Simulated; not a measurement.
# NiSnF6, r2SCAN: a self-consistent calculation at fixed positions

Program: an electronic-structure code (development build), plane waves with its own PAW datasets. The cell matches entry 1537436 of the Crystallography Open Database, at 1.038 times its volume per atom.

## Input

Lengths are in Å, energies in eV and positions fractional. Keys for the starting density, mixing and convergence are left out.

```yaml
crystal:
  lattice:
    - [2.60839095, 1.50595087, 4.64535595]
    - [-2.60839095, 1.50595087, 4.64535595]
    - [0.0, -3.01191187, 4.64535595]
  atoms:
    - { symbol: Ni, position: [0.5, 0.5, 0.5] }
    - { symbol: Sn, position: [0.0, 0.0, 0.0] }
    - { symbol: F, position: [0.421, 0.809, 0.019] }
    - { symbol: F, position: [0.019, 0.421, 0.809] }
    - { symbol: F, position: [0.809, 0.019, 0.421] }
    - { symbol: F, position: [0.579, 0.191, 0.981] }
    - { symbol: F, position: [0.981, 0.579, 0.191] }
    - { symbol: F, position: [0.191, 0.981, 0.579] }
kpoints:
  mp_grid: { grid: [4, 4, 4], shift: [0.5, 0.5, 0.5] }
magnetization:
  spin_polarized: true
scf:
  occupations: { method: fermi_dirac, width: 0.0176 }
hamiltonian:
  pseudopotentials: { kind: paw }
  xc: r2scan
basis:
  ecutwfc: 500
```

## Result

- Free energy: -16742.8875 eV per cell, -2092.8609 eV per atom (its zero depends on the PAW datasets)
- Energy extrapolated to zero smearing: -16742.8875 eV per cell
- Valence electrons: 74
- k-points at the start of the run: 12
- Spin: collinear
- Total spin moment of the cell: about 2.0 μB

Electrons near each atom are the smooth valence density's integral over a sphere (radii in Å: Ni 1.38, Sn 1.40, F 0.96). The spheres may overlap, only waves up to 11 Å⁻¹ are summed, and the values aren't ionic charges. The spin moments are the program's own, from other spheres that don't overlap.

| Atom | Electrons | Spin moment, μB |
|---|---|---|
| Ni 1 | 16.34 | 1.81 |
| Sn 2 | 12.76 | 0.00 |
| F 3 | 6.72 | 0.03 |
| F 4 | 6.72 | 0.03 |
| F 5 | 6.72 | 0.03 |
| F 6 | 6.72 | 0.03 |
| F 7 | 6.72 | 0.03 |
| F 8 | 6.72 | 0.03 |

Long-wave Fourier components of the smooth valence density, as its integral over the cell times exp(-iG·r), in electrons:

| h k l | d, Å | Re | Im |
|---|---|---|---|
| 1 1 1 | 4.645 | -4.69 | 0.00 |
| 0 0 1 | 4.298 | 0.99 | 0.00 |
| 0 1 0 | 4.298 | 0.99 | 0.00 |
| 1 0 0 | 4.298 | 0.99 | 0.00 |
| 0 1 1 | 3.791 | 19.7 | 0.00 |
| 1 1 0 | 3.791 | 19.7 | 0.00 |
| 1 0 1 | 3.791 | 19.7 | 0.00 |
| 1 2 1 | 2.759 | 23.8 | 0.00 |
| 1 1 2 | 2.759 | 23.8 | 0.00 |
| 2 1 1 | 2.759 | 23.8 | 0.00 |
| 0 1 -1 | 2.608 | 6.18 | 0.00 |
| 1 0 -1 | 2.608 | 6.18 | 0.00 |
| 1 -1 0 | 2.608 | 6.18 | 0.00 |
| 1 2 2 | 2.372 | -9.88 | 0.00 |

This state isn't known to be the ground state.
